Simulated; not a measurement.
# Bi4Tb2Tl2, r2SCAN: a self-consistent calculation at fixed positions

Program: an electronic-structure code (development build), plane waves with its own PAW datasets. The cell is a known structure type with other elements put in, at an estimated volume. It was generated, and needn't be a real material.

## Input

Lengths are in Å, energies in eV and positions fractional. Keys for the starting density, mixing and convergence are left out.

```yaml
crystal:
  lattice:
    - [4.787794, 0.0, 0.0]
    - [0.0, 4.787794, 0.0]
    - [0.0, 0.0, 10.219265]
  atoms:
    - { symbol: Bi, position: [0.25, 0.25, 0.81824] }
    - { symbol: Bi, position: [0.75, 0.75, 0.18176] }
    - { symbol: Tb, position: [0.75, 0.75, 0.7625] }
    - { symbol: Tb, position: [0.25, 0.25, 0.2375] }
    - { symbol: Bi, position: [0.75, 0.25, 0.5] }
    - { symbol: Bi, position: [0.25, 0.75, 0.5] }
    - { symbol: Tl, position: [0.75, 0.25, 0.0] }
    - { symbol: Tl, position: [0.25, 0.75, 0.0] }
kpoints:
  mp_grid: { grid: [4, 4, 2], shift: [0.0, 0.0, 0.0] }
magnetization:
  spin_polarized: false
scf:
  occupations: { method: fermi_dirac }
  lower_state_search: standard
hamiltonian:
  pseudopotentials: { kind: paw }
  xc: r2scan
basis:
  ecutwfc: 500
```

## Result

- Free energy: -92466.3839 eV per cell, -11558.2980 eV per atom (its zero depends on the PAW datasets)
- Energy extrapolated to zero smearing: -92466.1813 eV per cell
- Valence electrons: 124
- k-points at the start of the run: 20 (the crystal's symmetry wasn't imposed)
- Spin: not polarised

Electrons near each atom are the smooth valence density's integral over a sphere (radii in Å: Bi 1.40, Tb 1.40, Tl 1.40). The spheres may overlap, only waves up to 11 Å⁻¹ are summed, and the values aren't ionic charges.

| Atom | Electrons |
|---|---|
| Bi 1 | 12.94 |
| Bi 2 | 12.94 |
| Tb 3 | 16.74 |
| Tb 4 | 16.74 |
| Bi 5 | 12.81 |
| Bi 6 | 12.81 |
| Tl 7 | 11.48 |
| Tl 8 | 11.48 |

Long-wave Fourier components of the smooth valence density, as its integral over the cell times exp(-iG·r), in electrons:

| h k l | d, Å | Re | Im |
|---|---|---|---|
| 0 0 1 | 10.219 | 10.7 | 0.00 |
| 0 0 2 | 5.110 | -1.97 | 0.00 |
| 0 1 1 | 4.336 | -9.18 | 0.00 |
| 0 1 -1 | 4.336 | 9.18 | 0.00 |
| 1 0 1 | 4.336 | -9.18 | 0.00 |
| 1 0 -1 | 4.336 | 9.18 | 0.00 |
| 0 1 2 | 3.494 | 9.88 | 0.00 |
| 0 1 -2 | 3.494 | -9.88 | 0.00 |
| 1 0 2 | 3.494 | 9.88 | 0.00 |
| 1 0 -2 | 3.494 | -9.88 | 0.00 |
| 0 0 3 | 3.406 | -25.3 | 0.00 |
| 1 1 0 | 3.385 | -9.44 | 0.00 |
| 1 -1 0 | 3.385 | 9.44 | 0.00 |
| 1 1 1 | 3.214 | -11.1 | 0.00 |

This state isn't known to be the ground state.
